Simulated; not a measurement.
# F6CrHg, a composed functional +U: a self-consistent calculation at fixed positions

Program: an electronic-structure code (development build), plane waves with its own PAW datasets. The cell is strained, with displaced atoms. It was generated, and needn't be a real material.

## Input

Lengths are in Å, energies in eV and positions fractional. Keys for the starting density, mixing and convergence are left out.

```yaml
crystal:
  lattice:
    - [5.036003, -0.005075, -0.025081]
    - [-2.522397, 4.547559, -0.105514]
    - [-0.020327, -3.156413, 4.956482]
  atoms:
    - { symbol: F, position: [0.21891, 0.843429, 0.783359] }
    - { symbol: F, position: [0.938817, 0.164152, 0.778743] }
    - { symbol: F, position: [0.621685, 0.560119, 0.794241] }
    - { symbol: F, position: [0.759013, 0.144552, 0.217053] }
    - { symbol: F, position: [0.061094, 0.826492, 0.218593] }
    - { symbol: F, position: [0.381739, 0.453544, 0.206786] }
    - { symbol: Cr, position: [0.987459, 0.996657, 0.001454] }
    - { symbol: Hg, position: [0.504475, 0.989822, 0.489943] }
kpoints:
  mp_grid: { grid: [4, 5, 4], shift: [0.5, 0.0, 0.5] }
magnetization:
  spin_polarized: false
scf:
  occupations: { method: fermi_dirac }
  lower_state_search: "off"
hamiltonian:
  pseudopotentials: { kind: paw }
  xc: { exchange: { rpbe: 0.8, rpw86: 0.2 }, correlation: lyp }
  hubbard:
    projectors: all-electron-ortho-atomic
    sites: [{ species: Cr, l: d, u: 3.5, j: 0.59 }]
basis:
  ecutwfc: 420
```

## Result

- Free energy: -22083.8336 eV per cell, -2760.4792 eV per atom (its zero depends on the PAW datasets)
- Energy extrapolated to zero smearing: -22083.7282 eV per cell
- Valence electrons: 76
- k-points at the start of the run: 40
- Spin: not polarised

Electrons near each atom are the smooth valence density's integral over a sphere (radii in Å: F 0.96, Cr 1.40, Hg 1.40). The spheres may overlap, only waves up to 11 Å⁻¹ are summed, and the values aren't ionic charges.

| Atom | Electrons |
|---|---|
| F 1 | 6.66 |
| F 2 | 6.67 |
| F 3 | 6.70 |
| F 4 | 6.69 |
| F 5 | 6.66 |
| F 6 | 6.69 |
| Cr 7 | 14.32 |
| Hg 8 | 18.34 |

Eigenvalues of the Hubbard occupation matrices (for one spin):

- Cr 7 3d: 0.20 0.26 0.31 0.45 0.81

Long-wave Fourier components of the smooth valence density, as its integral over the cell times exp(-iG·r), in electrons:

| h k l | d, Å | Re | Im |
|---|---|---|---|
| 0 0 1 | 4.873 | 3.74 | -1.12 |
| 0 1 -1 | 4.401 | -2.06 | 0.51 |
| 1 -1 0 | 4.201 | -0.65 | 2.03 |
| 1 0 0 | 4.174 | -0.43 | 1.45 |
| 1 0 -1 | 3.827 | 25.5 | -1.34 |
| 1 -1 1 | 3.803 | 27.2 | 0.71 |
| 0 1 0 | 3.770 | 26.2 | 2.08 |
| 0 1 -2 | 2.922 | 21.0 | -0.99 |
| 1 -1 -1 | 2.791 | 20.6 | -1.95 |
| 1 0 1 | 2.766 | 19.6 | 1.83 |
| 1 -2 1 | 2.597 | 4.45 | -0.63 |
| 1 1 -1 | 2.592 | 4.46 | 0.58 |
| 2 -1 0 | 2.518 | 4.89 | -0.94 |
| 1 0 -2 | 2.474 | -4.96 | 2.09 |

This state isn't known to be the ground state.
